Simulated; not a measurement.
# SrSn2Ag2, PBE: a self-consistent calculation at fixed positions

Program: an electronic-structure code (development build), plane waves with its own PAW datasets. The cell is strained, with displaced atoms. It was generated, and needn't be a real material.

## Input

Lengths are in Å, energies in eV and positions fractional. Keys for the starting density, mixing and convergence are left out.

```yaml
crystal:
  lattice:
    - [-0.003597, 4.659312, -0.005128]
    - [4.608614, -0.003597, -0.016579]
    - [2.32333, 2.334298, -5.792491]
  atoms:
    - { symbol: Sr, position: [0.000593, 0.023318, 0.994007] }
    - { symbol: Sn, position: [0.384484, 0.366719, 0.242938] }
    - { symbol: Sn, position: [0.647975, 0.635615, 0.768633] }
    - { symbol: Ag, position: [0.762505, 0.261495, 0.50062] }
    - { symbol: Ag, position: [0.23711, 0.761631, 0.496697] }
kpoints:
  mp_grid: { grid: [4, 4, 3], shift: [0.5, 0.0, 0.5] }
magnetization:
  spin_polarized: false
scf:
  occupations: { method: fermi_dirac }
  lower_state_search: "off"
hamiltonian:
  pseudopotentials: { kind: paw }
  xc: pbe
basis:
  ecutwfc: 420
```

## Result

- Free energy: -30775.3290 eV per cell, -6155.0658 eV per atom (its zero depends on the PAW datasets)
- Energy extrapolated to zero smearing: -30775.2974 eV per cell
- Valence electrons: 76
- k-points at the start of the run: 24
- Spin: not polarised

Electrons near each atom are the smooth valence density's integral over a sphere (radii in Å: Sr 1.40, Sn 1.40, Ag 1.40). The spheres may overlap, only waves up to 11 Å⁻¹ are summed, and the values aren't ionic charges.

| Atom | Electrons |
|---|---|
| Sr 1 | 8.01 |
| Sn 2 | 12.40 |
| Sn 3 | 12.39 |
| Ag 4 | 18.12 |
| Ag 5 | 18.15 |

Long-wave Fourier components of the smooth valence density, as its integral over the cell times exp(-iG·r), in electrons:

| h k l | d, Å | Re | Im |
|---|---|---|---|
| 0 0 1 | 5.782 | -24.1 | -0.06 |
| 1 0 1 | 4.325 | -12.8 | 2.47 |
| 1 0 0 | 4.318 | -5.20 | 1.43 |
| 0 1 1 | 4.292 | -9.92 | 0.00 |
| 0 1 0 | 4.271 | -7.48 | -0.84 |
| 1 -1 0 | 3.279 | -4.22 | -2.92 |
| 1 1 1 | 3.274 | -4.61 | -1.39 |
| 1 0 2 | 2.973 | 15.9 | -1.16 |
| 0 1 2 | 2.967 | 12.5 | -0.98 |
| 1 0 -1 | 2.967 | 13.8 | -0.89 |
| 0 1 -1 | 2.946 | 15.2 | -0.48 |
| 0 0 2 | 2.891 | 13.3 | 1.88 |
| 1 1 2 | 2.857 | 32.4 | -2.37 |
| 1 -1 -1 | 2.857 | 30.0 | 1.96 |

This state isn't known to be the ground state.
